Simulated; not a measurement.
# Te4CdAl2, r2SCAN: a self-consistent calculation at fixed positions

Program: an electronic-structure code (development build), plane waves with its own PAW datasets. The cell is strained, with displaced atoms. It was generated, and needn't be a real material.

## Input

Lengths are in Å, energies in eV and positions fractional. Keys for the starting density, mixing and convergence are left out.

```yaml
crystal:
  lattice:
    - [0.007038, 5.967216, -0.088161]
    - [5.906163, 0.007038, -0.093815]
    - [3.051882, 3.076667, -6.045709]
  atoms:
    - { symbol: Te, position: [0.410473, 0.344268, 0.755806] }
    - { symbol: Te, position: [0.668, 0.112247, 0.237935] }
    - { symbol: Te, position: [0.896886, 0.889207, 0.741488] }
    - { symbol: Te, position: [0.152693, 0.722045, 0.228395] }
    - { symbol: Cd, position: [0.998705, 0.991266, 0.944703] }
    - { symbol: Al, position: [0.754469, 0.238974, 0.545029] }
    - { symbol: Al, position: [0.436747, 0.421497, 0.053128] }
kpoints:
  mp_grid: { grid: [4, 4, 3], shift: [0.5, 0.0, 0.0] }
magnetization:
  spin_polarized: false
scf:
  occupations: { method: fermi_dirac }
  lower_state_search: "off"
hamiltonian:
  pseudopotentials: { kind: paw }
  xc: r2scan
basis:
  ecutwfc: 500
```

## Result

- Free energy: -37326.5556 eV per cell, -5332.3651 eV per atom (its zero depends on the PAW datasets)
- Energy extrapolated to zero smearing: -37326.5552 eV per cell
- Valence electrons: 90
- k-points at the start of the run: 24
- Spin: not polarised

Electrons near each atom are the smooth valence density's integral over a sphere (radii in Å: Te 1.40, Cd 1.40, Al 1.40). The spheres may overlap, only waves up to 11 Å⁻¹ are summed, and the values aren't ionic charges.

| Atom | Electrons |
|---|---|
| Te 1 | 14.48 |
| Te 2 | 14.24 |
| Te 3 | 14.69 |
| Te 4 | 14.18 |
| Cd 5 | 19.47 |
| Al 6 | 2.34 |
| Al 7 | 1.93 |

Long-wave Fourier components of the smooth valence density, as the integral over the cell of the density times exp(-iG·r), in electrons:

| h k l | d, Å | Re | Im |
|---|---|---|---|
| 0 0 1 | 5.950 | 19.2 | 6.12 |
| 1 0 1 | 5.397 | 13.4 | 1.47 |
| 0 1 1 | 5.357 | 21.1 | 3.43 |
| 1 0 0 | 5.270 | 16.2 | 2.80 |
| 0 1 0 | 5.223 | 26.3 | 0.60 |
| 1 1 1 | 4.200 | 12.1 | 1.66 |
| 1 -1 0 | 4.193 | 16.6 | -7.04 |
| 1 1 2 | 3.504 | 4.15 | -31.4 |
| 1 -1 -1 | 3.430 | 8.64 | -45.2 |
| 1 -1 1 | 3.425 | 16.8 | 42.6 |
| 1 1 0 | 3.363 | 27.4 | 39.3 |
| 1 0 2 | 3.349 | 10.8 | 6.10 |
| 0 1 2 | 3.342 | 4.50 | 6.27 |
| 1 0 -1 | 3.259 | 12.9 | -5.32 |

This state isn't known to be the ground state.
